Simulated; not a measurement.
# O2HfCr, PBE with spin-orbit coupling: a self-consistent calculation at fixed positions

Program: an electronic-structure code (development build), plane waves with its own PAW datasets. The cell is a known structure type with other elements put in, then strained and with its atoms displaced. It was generated, and needn't be a real material.

## Input

Lengths are in Å, energies in eV and positions fractional. Keys for the starting density, mixing and convergence are left out.

```yaml
crystal:
  lattice:
    - [3.050353, 0.063598, 0.027649]
    - [-1.470099, 2.660932, -0.058776]
    - [0.00913, -1.881218, 5.108418]
  atoms:
    - { symbol: O, position: [0.227443, 0.444889, 0.726571] }
    - { symbol: O, position: [0.775932, 0.53734, 0.297064] }
    - { symbol: Hf, position: [0.968689, 0.993014, 0.004323] }
    - { symbol: Cr, position: [0.505759, 0.968267, 0.492034], spin: 3, spin_axis: [-0.29442, 0.15298, -0.94335] }
kpoints:
  mp_grid: { grid: [7, 7, 4], shift: [0.0, 0.0, 0.0] }
magnetization:
  noncollinear: true
  spin_orbit: true
scf:
  occupations: { method: fermi_dirac }
hamiltonian:
  pseudopotentials: { kind: paw_fr }
  xc: pbe
basis:
  ecutwfc: 420
```

## Result

- Free energy: -20253.6083 eV per cell, -5063.4021 eV per atom (its zero depends on the PAW datasets)
- Energy extrapolated to zero smearing: -20253.5572 eV per cell
- Valence electrons: 52
- k-points at the start of the run: 196
- Spin: spinor wavefunctions
- Total spin moment of the cell: about (-1.2, 0.7, -2.6) μB

Electrons near each atom are the smooth valence density's integral over a sphere (radii in Å: O 0.95, Hf 1.40, Cr 1.40). The spheres may overlap, only waves up to 11 Å⁻¹ are summed, and the values aren't ionic charges. The spin moments are the program's own, under a smooth weight round each atom that overlaps its neighbours', so an atom can show some of a neighbour's spin and they needn't add up to the total.

| Atom | Electrons | Spin moment (x, y, z), μB |
|---|---|---|
| O 1 | 5.76 | -0.10, 0.06, -0.23 |
| O 2 | 5.80 | -0.15, 0.09, -0.33 |
| Hf 3 | 24.33 | 0.02, -0.01, 0.05 |
| Cr 4 | 13.93 | -1.03, 0.65, -2.32 |

Long-wave Fourier components of the smooth valence density, as its integral over the cell times exp(-iG·r), in electrons:

| h k l | d, Å | Re | Im |
|---|---|---|---|
| 0 0 1 | 5.076 | 7.91 | -1.03 |
| 0 1 -1 | 2.664 | 6.77 | -0.23 |
| 1 0 0 | 2.659 | 8.17 | 3.42 |
| 1 -1 0 | 2.554 | 8.10 | 4.28 |
| 1 0 -1 | 2.546 | 15.6 | 2.19 |
| 0 0 2 | 2.538 | 16.8 | 1.05 |
| 0 1 0 | 2.509 | 15.9 | 1.91 |
| 1 -1 1 | 2.490 | 15.5 | 1.47 |
| 0 1 -2 | 2.233 | 27.7 | 3.46 |
| 1 0 1 | 2.203 | 27.0 | 1.85 |
| 1 -1 -1 | 2.118 | 25.6 | 0.33 |
| 1 0 -2 | 2.021 | 6.97 | 4.24 |
| 1 -1 2 | 2.013 | 7.35 | 1.72 |
| 0 1 1 | 1.983 | 8.56 | -1.51 |

This state isn't known to be the ground state.
